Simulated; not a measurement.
# Ca2O10RbTa3, a composed functional: a self-consistent calculation at fixed positions

Program: an electronic-structure code (development build), plane waves with its own PAW datasets. The cell matches entry 1522042 of the Crystallography Open Database, at 1.029 times its volume per atom.

## Input

Lengths are in Å, energies in eV and positions fractional. Keys for the starting density, mixing and convergence are left out.

```yaml
crystal:
  lattice:
    - [3.893701, 0.0, 0.0]
    - [0.0, 3.893701, 0.0]
    - [0.0, 0.0, 15.185968]
  atoms:
    - { symbol: Ca, position: [0.5, 0.5, 0.146] }
    - { symbol: Ca, position: [0.5, 0.5, 0.854] }
    - { symbol: O, position: [0.0, 0.0, 0.404] }
    - { symbol: O, position: [0.0, 0.0, 0.596] }
    - { symbol: O, position: [0.0, 0.5, 0.264] }
    - { symbol: O, position: [0.5, 0.0, 0.264] }
    - { symbol: O, position: [0.0, 0.5, 0.736] }
    - { symbol: O, position: [0.5, 0.0, 0.736] }
    - { symbol: O, position: [0.0, 0.5, 0.0] }
    - { symbol: O, position: [0.5, 0.0, 0.0] }
    - { symbol: O, position: [0.0, 0.0, 0.122] }
    - { symbol: O, position: [0.0, 0.0, 0.878] }
    - { symbol: Rb, position: [0.5, 0.5, 0.5] }
    - { symbol: Ta, position: [0.0, 0.0, 0.0] }
    - { symbol: Ta, position: [0.0, 0.0, 0.2835] }
    - { symbol: Ta, position: [0.0, 0.0, 0.7165] }
kpoints:
  mp_grid: { grid: [5, 5, 2], shift: [0.5, 0.5, 0.5] }
magnetization:
  spin_polarized: false
scf:
  occupations: { method: fermi_dirac }
  lower_state_search: "off"
hamiltonian:
  pseudopotentials: { kind: paw }
  xc:
    exchange: { pbe: { weight: 1.0, kappa: 0.728, mu: 0.1243 } }
    correlation: pbe
basis:
  ecutwfc: 420
```

## Result

- Free energy: -41782.9702 eV per cell, -2611.4356 eV per atom (its zero depends on the PAW datasets)
- Energy extrapolated to zero smearing: -41782.9702 eV per cell
- Valence electrons: 128
- k-points at the start of the run: 6
- Spin: not polarised

Electrons near each atom are the smooth valence density's integral over a sphere (radii in Å: Ca 1.40, O 0.95, Rb 1.40, Ta 1.40). The spheres may overlap, only waves up to 11 Å⁻¹ are summed, and the values aren't ionic charges.

| Atom | Electrons |
|---|---|
| Ca 1 | 8.32 |
| Ca 2 | 8.32 |
| O 3 | 5.65 |
| O 4 | 5.65 |
| O 5 | 5.79 |
| O 6 | 5.79 |
| O 7 | 5.79 |
| O 8 | 5.79 |
| O 9 | 5.82 |
| O 10 | 5.82 |
| O 11 | 5.76 |
| O 12 | 5.76 |
| Rb 13 | 7.44 |
| Ta 14 | 12.67 |
| Ta 15 | 12.10 |
| Ta 16 | 12.10 |

Long-wave Fourier components of the smooth valence density, as its integral over the cell times exp(-iG·r), in electrons:

| h k l | d, Å | Re | Im |
|---|---|---|---|
| 0 0 1 | 15.186 | 18.9 | 0.00 |
| 0 0 2 | 7.593 | -12.8 | 0.00 |
| 0 0 3 | 5.062 | 12.4 | 0.00 |
| 0 1 0 | 3.894 | 26.4 | 0.00 |
| 1 0 0 | 3.894 | 26.4 | 0.00 |
| 0 0 4 | 3.796 | 24.1 | 0.00 |
| 0 1 1 | 3.772 | 0.96 | 0.00 |
| 0 1 -1 | 3.772 | 0.96 | 0.00 |
| 1 0 1 | 3.772 | 0.96 | 0.00 |
| 1 0 -1 | 3.772 | 0.96 | 0.00 |
| 0 1 2 | 3.465 | -3.87 | 0.00 |
| 0 1 -2 | 3.465 | -3.87 | 0.00 |
| 1 0 2 | 3.465 | -3.87 | 0.00 |
| 1 0 -2 | 3.465 | -3.87 | 0.00 |

This state isn't known to be the ground state.
